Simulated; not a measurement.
# Ni4Ga6, PBE: a self-consistent calculation at fixed positions

Program: an electronic-structure code (development build), plane waves with its own PAW datasets. The cell is disordered. It was generated, and needn't be a real material.

## Input

Lengths are in Å, energies in eV and positions fractional. Keys for the starting density, mixing and convergence are left out.

```yaml
crystal:
  lattice:
    - [5.331468, -1.020683, 0.730876]
    - [0.30094, 5.999536, -0.630334]
    - [-0.082988, 0.543409, 4.258065]
  atoms:
    - { symbol: Ni, position: [0.028961, 0.020174, 0.995484] }
    - { symbol: Ni, position: [0.71184, 0.48454, 0.690952] }
    - { symbol: Ni, position: [0.249941, 0.393588, 0.820269] }
    - { symbol: Ni, position: [0.952105, 0.192324, 0.49746] }
    - { symbol: Ga, position: [0.92053, 0.515604, 0.163026] }
    - { symbol: Ga, position: [0.430291, 0.511213, 0.294842] }
    - { symbol: Ga, position: [0.611376, 0.892952, 0.427785] }
    - { symbol: Ga, position: [0.037929, 0.806554, 0.521462] }
    - { symbol: Ga, position: [0.360614, 0.793065, 0.919234] }
    - { symbol: Ga, position: [0.530944, 0.171801, 0.04993] }
kpoints:
  mp_grid: { grid: [4, 3, 4], shift: [0.0, 0.5, 0.0] }
magnetization:
  spin_polarized: false
scf:
  occupations: { method: fermi_dirac }
  lower_state_search: "off"
hamiltonian:
  pseudopotentials: { kind: paw }
  xc: pbe
basis:
  ecutwfc: 420
```

## Result

- Free energy: -46056.0734 eV per cell, -4605.6073 eV per atom (its zero depends on the PAW datasets)
- Energy extrapolated to zero smearing: -46055.9848 eV per cell
- Valence electrons: 150
- k-points at the start of the run: 26
- Spin: not polarised

Electrons near each atom are the smooth valence density's integral over a sphere (radii in Å: Ni 1.38, Ga 1.40). The spheres may overlap, only waves up to 11 Å⁻¹ are summed, and the values aren't ionic charges.

| Atom | Electrons |
|---|---|
| Ni 1 | 17.73 |
| Ni 2 | 17.88 |
| Ni 3 | 17.94 |
| Ni 4 | 17.80 |
| Ga 5 | 12.36 |
| Ga 6 | 12.50 |
| Ga 7 | 12.36 |
| Ga 8 | 12.39 |
| Ga 9 | 12.45 |
| Ga 10 | 12.29 |

Long-wave Fourier components of the smooth valence density, as its integral over the cell times exp(-iG·r), in electrons:

| h k l | d, Å | Re | Im |
|---|---|---|---|
| 0 1 0 | 5.968 | -8.64 | -8.56 |
| 1 0 0 | 5.391 | 11.5 | 0.13 |
| 1 -1 0 | 4.345 | 11.6 | 6.70 |
| 0 0 1 | 4.273 | 2.86 | 8.16 |
| 1 1 0 | 3.727 | 17.5 | -9.01 |
| 0 1 1 | 3.534 | 8.71 | -14.7 |
| 1 0 1 | 3.514 | -1.26 | -20.3 |
| 0 1 -1 | 3.418 | -1.25 | 3.07 |
| 1 0 -1 | 3.205 | -15.5 | -24.6 |
| 1 -1 1 | 3.126 | 1.60 | -4.05 |
| 0 2 0 | 2.984 | 19.8 | 12.3 |
| 1 -1 -1 | 2.973 | -6.72 | -18.4 |
| 1 1 1 | 2.938 | 5.44 | 10.8 |
| 1 -2 0 | 2.798 | -11.9 | 21.6 |

This state isn't known to be the ground state.
